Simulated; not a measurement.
# Er2As2, PBE: a self-consistent calculation at fixed positions

Program: an electronic-structure code (development build), plane waves with its own PAW datasets. The cell is a known structure type with other elements put in, at an estimated volume. It was generated, and needn't be a real material.

## Input

Lengths are in Å, energies in eV and positions fractional. Keys for the starting density, mixing and convergence are left out.

```yaml
crystal:
  lattice:
    - [5.85824606, 2.92912303, 2.92912303]
    - [2.92912303, 5.85824606, 2.92912303]
    - [2.92912303, 2.92912303, 5.85824606]
  atoms:
    - { symbol: Er, position: [0.0, 0.0, 0.0], spin: 3.0 }
    - { symbol: Er, position: [0.5, 0.5, 0.5], spin: -3.0 }
    - { symbol: As, position: [0.25, 0.25, 0.25] }
    - { symbol: As, position: [0.75, 0.75, 0.75] }
kpoints:
  mp_grid: { grid: [5, 5, 5], shift: [0.5, 0.5, 0.5] }
magnetization:
  spin_polarized: true
scf:
  occupations: { method: fermi_dirac, width: 0.0721 }
hamiltonian:
  pseudopotentials: { kind: paw }
  xc: pbe
basis:
  ecutwfc: 420
```

## Result

- Free energy: -33892.1511 eV per cell, -8473.0378 eV per atom (its zero depends on the PAW datasets)
- Energy extrapolated to zero smearing: -33892.1007 eV per cell
- Valence electrons: 74
- k-points at the start of the run: 63 (the crystal's symmetry wasn't imposed)
- Spin: collinear
- Total spin moment of the cell: about 0.0 μB

Electrons near each atom are the smooth valence density's integral over a sphere (radii in Å: Er 1.40, As 1.40). The spheres may overlap, only waves up to 11 Å⁻¹ are summed, and the values aren't ionic charges. The spin moments are the program's own, from other spheres that don't overlap.

| Atom | Electrons | Spin moment, μB |
|---|---|---|
| Er 1 | 19.87 | 2.68 |
| Er 2 | 19.87 | -2.68 |
| As 3 | 14.20 | 0.00 |
| As 4 | 14.20 | 0.00 |

Long-wave Fourier components of the smooth valence density, as its integral over the cell times exp(-iG·r), in electrons:

| h k l | d, Å | Re | Im |
|---|---|---|---|
| 1 0 1 | 3.382 | 9.17 | 0.00 |
| 1 1 0 | 3.382 | 9.19 | 0.00 |
| 2 2 2 | 3.382 | 9.19 | 0.00 |
| 0 1 1 | 3.382 | 9.19 | 0.00 |
| 1 1 2 | 2.929 | 48.3 | 0.00 |
| 1 2 1 | 2.929 | 48.3 | 0.00 |
| 2 1 1 | 2.929 | 48.3 | 0.00 |
| 3 2 3 | 2.071 | 35.9 | 0.00 |
| 3 3 2 | 2.071 | 35.9 | 0.00 |
| 0 1 -1 | 2.071 | 35.9 | 0.00 |
| 1 -1 0 | 2.071 | 35.9 | 0.00 |
| 2 3 3 | 2.071 | 35.9 | 0.00 |
| 1 0 -1 | 2.071 | 35.9 | 0.00 |
| 3 1 2 | 1.766 | 5.08 | 0.00 |

This state isn't known to be the ground state. An open f shell has many self-consistent states, and a run often ends in a higher one.
